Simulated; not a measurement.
# IrMo6S8, PBE: a self-consistent calculation at fixed positions

Program: an electronic-structure code (development build), plane waves with its own PAW datasets. The cell is a known structure type with other elements put in, at an estimated volume. It was generated, and needn't be a real material.

## Input

Lengths are in Å, energies in eV and positions fractional. Keys for the starting density, mixing and convergence are left out.

```yaml
crystal:
  lattice:
    - [6.335452, 0.0, 0.0]
    - [0.216553, 6.38985, 0.0]
    - [0.132678, 0.138033, 6.429038]
  atoms:
    - { symbol: Ir, position: [0.0, 0.0, 0.0] }
    - { symbol: Mo, position: [0.2375, 0.56443, 0.41916] }
    - { symbol: Mo, position: [0.7625, 0.43557, 0.58084] }
    - { symbol: Mo, position: [0.41765, 0.23305, 0.56528] }
    - { symbol: Mo, position: [0.58235, 0.76695, 0.43472] }
    - { symbol: Mo, position: [0.56678, 0.41669, 0.23264] }
    - { symbol: Mo, position: [0.43322, 0.58331, 0.76736] }
    - { symbol: S, position: [0.124, 0.3924, 0.7369] }
    - { symbol: S, position: [0.876, 0.6076, 0.2631] }
    - { symbol: S, position: [0.2556, 0.2469, 0.2524] }
    - { symbol: S, position: [0.7444, 0.7531, 0.7476] }
    - { symbol: S, position: [0.3915, 0.7359, 0.1247] }
    - { symbol: S, position: [0.6085, 0.2641, 0.8753] }
    - { symbol: S, position: [0.7376, 0.1224, 0.3878] }
    - { symbol: S, position: [0.2624, 0.8776, 0.6122] }
kpoints:
  mp_grid: { grid: [3, 3, 3], shift: [0.0, 0.0, 0.5] }
magnetization:
  spin_polarized: false
scf:
  occupations: { method: fermi_dirac }
  lower_state_search: "off"
hamiltonian:
  pseudopotentials: { kind: paw }
  xc: pbe
basis:
  ecutwfc: 420
```

## Result

- Free energy: -48891.4271 eV per cell, -3259.4285 eV per atom (its zero depends on the PAW datasets)
- Energy extrapolated to zero smearing: -48891.2377 eV per cell
- Valence electrons: 149
- k-points at the start of the run: 14
- Spin: not polarised

Electrons near each atom are the smooth valence density's integral over a sphere (radii in Å: Ir 1.40, Mo 1.40, S 1.32). The spheres may overlap, only waves up to 11 Å⁻¹ are summed, and the values aren't ionic charges.

| Atom | Electrons |
|---|---|
| Ir 1 | 15.34 |
| Mo 2 | 13.39 |
| Mo 3 | 13.39 |
| Mo 4 | 13.41 |
| Mo 5 | 13.41 |
| Mo 6 | 13.41 |
| Mo 7 | 13.41 |
| S 8 | 5.64 |
| S 9 | 5.64 |
| S 10 | 5.71 |
| S 11 | 5.71 |
| S 12 | 5.63 |
| S 13 | 5.63 |
| S 14 | 5.63 |
| S 15 | 5.63 |

Long-wave Fourier components of the smooth valence density, as its integral over the cell times exp(-iG·r), in electrons:

| h k l | d, Å | Re | Im |
|---|---|---|---|
| 0 0 1 | 6.429 | -27.3 | 0.00 |
| 0 1 0 | 6.388 | -27.0 | 0.00 |
| 1 0 0 | 6.331 | -28.0 | 0.00 |
| 0 1 1 | 4.581 | 22.7 | 0.00 |
| 1 1 0 | 4.574 | 23.4 | 0.00 |
| 1 0 1 | 4.556 | 23.8 | 0.00 |
| 0 1 -1 | 4.484 | 20.8 | 0.00 |
| 1 0 -1 | 4.467 | 20.4 | 0.00 |
| 1 -1 0 | 4.423 | 20.7 | 0.00 |
| 1 1 1 | 3.780 | 23.1 | 0.00 |
| 1 1 -1 | 3.676 | 15.0 | 0.00 |
| 1 -1 -1 | 3.646 | 14.7 | 0.00 |
| 1 -1 1 | 3.643 | 14.0 | 0.00 |
| 0 0 2 | 3.215 | 3.92 | 0.00 |

This state isn't known to be the ground state.
